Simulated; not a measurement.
# O2N4H8As2, PBE: a self-consistent calculation at fixed positions

Program: an electronic-structure code (development build), plane waves with its own PAW datasets. The cell is a known structure type with other elements put in, then strained and with its atoms displaced. It was generated, and needn't be a real material.

## Input

Lengths are in Å, energies in eV and positions fractional. Keys for the starting density, mixing and convergence are left out.

```yaml
crystal:
  lattice:
    - [6.077079, 0.001323, 0.028957]
    - [0.001323, 5.868556, 0.0238]
    - [0.024326, 0.019994, 5.171126]
  atoms:
    - { symbol: O, position: [0.002322, 0.498106, 0.595061] }
    - { symbol: O, position: [0.501512, 0.996998, 0.406294] }
    - { symbol: "N", position: [0.144657, 0.644213, 0.179557] }
    - { symbol: "N", position: [0.635494, 0.862431, 0.828106] }
    - { symbol: "N", position: [0.854315, 0.357955, 0.183526] }
    - { symbol: "N", position: [0.356992, 0.138255, 0.823365] }
    - { symbol: H, position: [0.250626, 0.753796, 0.279124] }
    - { symbol: H, position: [0.760032, 0.743765, 0.70632] }
    - { symbol: H, position: [0.741711, 0.247476, 0.283568] }
    - { symbol: H, position: [0.236588, 0.249122, 0.718812] }
    - { symbol: H, position: [0.144903, 0.648593, 0.965089] }
    - { symbol: H, position: [0.650564, 0.858821, 0.027987] }
    - { symbol: H, position: [0.856255, 0.358345, 0.971737] }
    - { symbol: H, position: [0.355487, 0.149155, 0.032951] }
    - { symbol: As, position: [0.00226, 0.498849, 0.329321] }
    - { symbol: As, position: [0.503114, 0.995234, 0.672695] }
kpoints:
  mp_grid: { grid: [3, 3, 4], shift: [0.0, 0.5, 0.0] }
magnetization:
  spin_polarized: false
scf:
  occupations: { method: fermi_dirac }
  lower_state_search: "off"
hamiltonian:
  pseudopotentials: { kind: paw }
  xc: pbe
basis:
  ecutwfc: 420
```

## Result

- Free energy: -12485.2519 eV per cell, -780.3282 eV per atom (its zero depends on the PAW datasets)
- Energy extrapolated to zero smearing: -12485.2159 eV per cell
- Valence electrons: 70
- k-points at the start of the run: 19
- Spin: not polarised

Electrons near each atom are the smooth valence density's integral over a sphere (radii in Å: O 0.95, N 1.02, H 0.66, As 1.40). The spheres may overlap, only waves up to 11 Å⁻¹ are summed, and the values aren't ionic charges.

| Atom | Electrons |
|---|---|
| O 1 | 6.35 |
| O 2 | 6.34 |
| N 3 | 6.03 |
| N 4 | 6.24 |
| N 5 | 5.98 |
| N 6 | 5.94 |
| H 7 | 0.87 |
| H 8 | 0.66 |
| H 9 | 0.84 |
| H 10 | 0.76 |
| H 11 | 0.77 |
| H 12 | 0.89 |
| H 13 | 0.80 |
| H 14 | 0.81 |
| As 15 | 19.44 |
| As 16 | 19.65 |

Long-wave Fourier components of the smooth valence density, as its integral over the cell times exp(-iG·r), in electrons:

| h k l | d, Å | Re | Im |
|---|---|---|---|
| 1 0 0 | 6.077 | -0.15 | -0.06 |
| 0 1 0 | 5.868 | 0.22 | 0.36 |
| 0 0 1 | 5.171 | -11.1 | -0.04 |
| 1 1 0 | 4.222 | -41.3 | -0.23 |
| 1 -1 0 | 4.221 | -41.7 | 0.97 |
| 1 0 1 | 3.957 | -0.51 | -23.2 |
| 1 0 -1 | 3.920 | -0.38 | 22.9 |
| 0 1 1 | 3.895 | 0.16 | 23.1 |
| 0 1 -1 | 3.865 | 0.70 | -23.1 |
| 1 1 1 | 3.290 | 14.6 | -10.2 |
| 1 -1 1 | 3.271 | 13.9 | 9.21 |
| 1 -1 -1 | 3.268 | 14.6 | -10.2 |
| 1 1 -1 | 3.251 | 13.9 | 10.3 |
| 2 0 0 | 3.038 | 23.4 | -1.03 |

This state isn't known to be the ground state.
